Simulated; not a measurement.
# Ir2Sb2, PBE0: a self-consistent calculation at fixed positions

Program: an electronic-structure code (development build), plane waves with its own PAW datasets. The cell is a known structure type with other elements put in, at an estimated volume. It was generated, and needn't be a real material.

## Input

Lengths are in Å, energies in eV and positions fractional. Keys for the starting density, mixing and convergence are left out.

```yaml
crystal:
  lattice:
    - [2.00534785, 3.47336099, 0.0]
    - [-2.00534785, 3.47336099, 0.0]
    - [0.0, 0.0, 5.38217633]
  atoms:
    - { symbol: Ir, position: [0.0, 0.0, 0.0], spin: 1.0 }
    - { symbol: Ir, position: [0.0, 0.0, 0.5], spin: 1.0 }
    - { symbol: Sb, position: [0.33333, 0.33334, 0.25] }
    - { symbol: Sb, position: [0.66666, 0.66667, 0.75] }
kpoints:
  mp_grid: { grid: [3, 3, 2], shift: [0, 0, 0] }
magnetization:
  spin_polarized: true
scf:
  occupations: { method: fermi_dirac, width: 0.023 }
hamiltonian:
  pseudopotentials: { kind: paw }
  xc: pbe0
basis:
  ecutwfc: 420
```

## Result

The hybrid ran on the mesh above. Its density was then corrected to a 5×5×4 mesh, by adding the change that a PBE run showed between the two meshes.

- Free energy: -36845.5703 eV per cell, -9211.3926 eV per atom (its zero depends on the PAW datasets)
- Energy extrapolated to zero smearing: -36845.5703 eV per cell
- Valence electrons: 64
- k-points at the start of the run: 6
- Spin: collinear, with every site's spin moment under 0.01 μB

Electrons near each atom are the smooth valence density's integral over a sphere (radii in Å: Ir 1.40, Sb 1.40). The spheres may overlap, only waves up to 11 Å⁻¹ are summed, and the values aren't ionic charges.

| Atom | Electrons |
|---|---|
| Ir 1 | 16.32 |
| Ir 2 | 16.32 |
| Sb 3 | 13.31 |
| Sb 4 | 13.31 |

Long-wave Fourier components of the smooth valence density, as its integral over the cell times exp(-iG·r), in electrons:

| h k l | d, Å | Re | Im |
|---|---|---|---|
| 0 1 0 | 3.473 | 12.9 | 0.00 |
| 1 0 0 | 3.473 | 12.9 | 0.00 |
| 1 1 0 | 3.473 | 12.9 | 0.00 |
| 0 1 1 | 2.918 | -14.9 | 0.00 |
| 0 1 -1 | 2.918 | 14.9 | 0.00 |
| 1 0 1 | 2.918 | -14.9 | 0.00 |
| 1 0 -1 | 2.918 | 14.9 | 0.00 |
| 1 1 1 | 2.918 | 14.9 | 0.00 |
| 1 1 -1 | 2.918 | -14.9 | 0.00 |
| 0 0 2 | 2.691 | 1.79 | 0.00 |
| 0 1 2 | 2.127 | 19.0 | 0.00 |
| 0 1 -2 | 2.127 | 19.0 | 0.00 |
| 1 0 2 | 2.127 | 19.0 | 0.00 |
| 1 0 -2 | 2.127 | 19.0 | 0.00 |

This state isn't known to be the ground state.
